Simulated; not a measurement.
# La2NiO4, a composed functional: a self-consistent calculation at fixed positions

Program: an electronic-structure code (development build), plane waves with its own PAW datasets. The cell is strained, with displaced atoms. It was generated, and needn't be a real material.

## Input

Lengths are in Å, energies in eV and positions fractional. Keys for the starting density, mixing and convergence are left out.

```yaml
crystal:
  lattice:
    - [-0.059134, 3.848324, -0.097269]
    - [3.949826, -0.059134, -0.046914]
    - [2.022101, 2.053736, -6.364761]
  atoms:
    - { symbol: La, position: [0.363444, 0.386794, 0.283097] }
    - { symbol: La, position: [0.622147, 0.623533, 0.739187] }
    - { symbol: Ni, position: [0.018527, 0.018625, 0.993323] }
    - { symbol: O, position: [0.486991, 0.997805, 0.004353] }
    - { symbol: O, position: [0.000543, 0.45845, 0.006773] }
    - { symbol: O, position: [0.200172, 0.172967, 0.624294] }
    - { symbol: O, position: [0.807549, 0.828568, 0.366169] }
kpoints:
  mp_grid: { grid: [4, 3, 2], shift: [0, 0, 0] }
magnetization:
  spin_polarized: false
scf:
  occupations: { method: cold, width: 0.0267 }
hamiltonian:
  pseudopotentials: { kind: paw }
  xc:
    exchange: pbe
    correlation: pbe
    exx: { coeff: 0.346, omega: 0.323 }
basis:
  ecutwfc: 420
```

## Result

The hybrid ran on the mesh above. Its free energy and density were then corrected to a 5×5×3 mesh, by adding the change that a PBE run showed between the two meshes.

- Free energy: -20626.3724 eV per cell, -2946.6246 eV per atom (its zero depends on the PAW datasets)
- Valence electrons: 64
- k-points at the start of the run: 14
- Spin: not polarised

Electrons near each atom are the smooth valence density's integral over a sphere (radii in Å: La 1.40, Ni 1.38, O 0.95). The spheres may overlap, only waves up to 11 Å⁻¹ are summed, and the values aren't ionic charges.

| Atom | Electrons |
|---|---|
| La 1 | 8.22 |
| La 2 | 8.15 |
| Ni 3 | 18.38 |
| O 4 | 5.80 |
| O 5 | 5.82 |
| O 6 | 5.71 |
| O 7 | 5.66 |

Long-wave Fourier components of the smooth valence density, as its integral over the cell times exp(-iG·r), in electrons:

| h k l | d, Å | Re | Im |
|---|---|---|---|
| 0 0 1 | 6.285 | 17.8 | 0.17 |
| 0 1 1 | 3.794 | 11.9 | -1.58 |
| 0 1 0 | 3.739 | 11.6 | -2.75 |
| 1 0 1 | 3.729 | 12.6 | -1.43 |
| 1 0 0 | 3.624 | 10.6 | -2.55 |
| 0 0 2 | 3.143 | 14.4 | 1.67 |
| 0 1 2 | 2.910 | 11.9 | -3.01 |
| 1 0 2 | 2.907 | 11.1 | -1.86 |
| 0 1 -1 | 2.838 | 10.2 | -2.75 |
| 1 -1 0 | 2.798 | 20.4 | 1.25 |
| 1 0 -1 | 2.763 | 10.5 | -1.31 |
| 1 1 1 | 2.712 | 19.5 | -4.06 |
| 1 -1 1 | 2.575 | -0.54 | 1.57 |
| 1 1 2 | 2.540 | -2.98 | -2.73 |

This state isn't known to be the ground state.
